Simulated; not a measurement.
# CdMnSn2Sr2, PBE: a self-consistent calculation at fixed positions

Program: an electronic-structure code (development build), plane waves with its own PAW datasets. The cell is a crystal's, with a point defect. It was generated, and needn't be a real material.

## Input

Lengths are in Å, energies in eV and positions fractional. Keys for the starting density, mixing and convergence are left out.

```yaml
crystal:
  lattice:
    - [4.761658, -0.048335, -0.008317]
    - [-0.048335, 4.683477, 0.003052]
    - [-0.013823, 0.005072, 8.013151]
  atoms:
    - { symbol: Cd, position: [0.997957, 0.053215, 0.014714] }
    - { symbol: Mn, position: [0.486614, 0.509982, 0.987644] }
    - { symbol: Sn, position: [0.975849, 0.501411, 0.66901] }
    - { symbol: Sn, position: [0.509426, 0.031278, 0.317555] }
    - { symbol: Sr, position: [0.98221, 0.517588, 0.199568] }
    - { symbol: Sr, position: [0.528482, 0.030935, 0.800044] }
kpoints:
  mp_grid: { grid: [4, 4, 3], shift: [0.5, 0.5, 0.0] }
magnetization:
  spin_polarized: false
scf:
  occupations: { method: fermi_dirac }
  lower_state_search: "off"
hamiltonian:
  pseudopotentials: { kind: paw }
  xc: pbe
basis:
  ecutwfc: 420
```

## Result

- Free energy: -31285.8375 eV per cell, -5214.3062 eV per atom (its zero depends on the PAW datasets)
- Energy extrapolated to zero smearing: -31285.6626 eV per cell
- Valence electrons: 83
- k-points at the start of the run: 24
- Spin: not polarised

Electrons near each atom are the smooth valence density's integral over a sphere (radii in Å: Cd 1.40, Mn 1.40, Sn 1.40, Sr 1.40). The spheres may overlap, only waves up to 11 Å⁻¹ are summed, and the values aren't ionic charges.

| Atom | Electrons |
|---|---|
| Cd 1 | 18.89 |
| Mn 2 | 14.18 |
| Sn 3 | 12.07 |
| Sn 4 | 12.08 |
| Sr 5 | 8.22 |
| Sr 6 | 8.21 |

Long-wave Fourier components of the smooth valence density, as its integral over the cell times exp(-iG·r), in electrons:

| h k l | d, Å | Re | Im |
|---|---|---|---|
| 0 0 1 | 8.013 | 26.8 | -1.11 |
| 1 0 0 | 4.761 | 3.96 | 3.48 |
| 0 1 0 | 4.683 | 2.74 | -7.30 |
| 1 0 -1 | 4.099 | 4.15 | -5.09 |
| 1 0 1 | 4.087 | 1.96 | 2.65 |
| 0 1 1 | 4.045 | 3.00 | -12.4 |
| 0 1 -1 | 4.041 | 4.25 | 4.73 |
| 0 0 2 | 4.007 | 5.59 | -2.06 |
| 1 -1 0 | 3.373 | -3.30 | 2.66 |
| 1 1 0 | 3.305 | -2.40 | -1.46 |
| 1 -1 -1 | 3.113 | 28.2 | 7.10 |
| 1 -1 1 | 3.105 | 27.2 | 6.77 |
| 1 0 -2 | 3.071 | 3.53 | 20.0 |
| 1 0 2 | 3.060 | 4.88 | -25.6 |

This state isn't known to be the ground state.
